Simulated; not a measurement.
# Sn2Zr2Gd2, PBE +U: a self-consistent calculation at fixed positions

Program: an electronic-structure code (development build), plane waves with its own PAW datasets. The cell is a known structure type with other elements put in, at an estimated volume. It was generated, and needn't be a real material.

## Input

Lengths are in Å, energies in eV and positions fractional. Keys for the starting density, mixing and convergence are left out.

```yaml
crystal:
  lattice:
    - [3.88081762, 0.0, 0.0]
    - [0.0, 3.88081762, 0.0]
    - [0.0, 0.0, 8.6661084]
  atoms:
    - { symbol: Sn, position: [0.0, 0.0, 0.0], spin: 0.0 }
    - { symbol: Sn, position: [0.5, 0.5, 0.0], spin: 0.0 }
    - { symbol: Zr, position: [0.0, 0.5, 0.268], spin: 0.0 }
    - { symbol: Zr, position: [0.5, 0.0, 0.732], spin: 0.0 }
    - { symbol: Gd, position: [0.0, 0.5, 0.618], spin: 7.0 }
    - { symbol: Gd, position: [0.5, 0.0, 0.382], spin: -7.0 }
kpoints:
  mp_grid: { grid: [5, 5, 2], shift: [0.0, 0.0, 0.0] }
magnetization:
  spin_polarized: true
scf:
  occupations: { method: fermi_dirac, width: 0.1305 }
hamiltonian:
  pseudopotentials: { kind: paw }
  xc: pbe
  hubbard:
    projectors: all-electron-ortho-atomic
    sites: [{ species: Gd, l: f, u_eff: 5.0 }]
basis:
  ecutwfc: 420
```

## Result

- Free energy: -39077.2808 eV per cell, -6512.8801 eV per atom (its zero depends on the PAW datasets)
- Energy extrapolated to zero smearing: -39077.1005 eV per cell
- Valence electrons: 88
- k-points at the start of the run: 12
- Spin: collinear
- Total spin moment of the cell: about 0.0 μB

Electrons near each atom are the smooth valence density's integral over a sphere (radii in Å: Sn 1.40, Zr 1.40, Gd 1.40). The spheres may overlap, only waves up to 11 Å⁻¹ are summed, and the values aren't ionic charges. The spin moments are the program's own, from other spheres that don't overlap.

| Atom | Electrons | Spin moment, μB |
|---|---|---|
| Sn 1 | 12.59 | 0.00 |
| Sn 2 | 12.59 | 0.00 |
| Zr 3 | 10.34 | -0.16 |
| Zr 4 | 10.34 | 0.16 |
| Gd 5 | 16.08 | 7.23 |
| Gd 6 | 16.08 | -7.23 |

Long-wave Fourier components of the smooth valence density, as its integral over the cell times exp(-iG·r), in electrons:

| h k l | d, Å | Re | Im |
|---|---|---|---|
| 0 0 1 | 8.666 | -1.13 | 0.00 |
| 0 0 2 | 4.333 | 7.14 | 0.00 |
| 0 1 1 | 3.542 | 0.00 | -1.91 |
| 0 1 -1 | 3.542 | 0.00 | 1.91 |
| 1 0 1 | 3.542 | 0.00 | 1.91 |
| 1 0 -1 | 3.542 | 0.00 | -1.91 |
| 0 1 2 | 2.891 | 0.00 | 17.5 |
| 0 1 -2 | 2.891 | 0.00 | -17.5 |
| 1 0 2 | 2.891 | 0.00 | -17.5 |
| 1 0 -2 | 2.891 | 0.00 | 17.5 |
| 0 0 3 | 2.889 | 31.7 | 0.00 |
| 1 1 0 | 2.744 | -14.6 | 0.00 |
| 1 -1 0 | 2.744 | -14.6 | 0.00 |
| 1 1 1 | 2.616 | 28.8 | 0.00 |

This state isn't known to be the ground state.
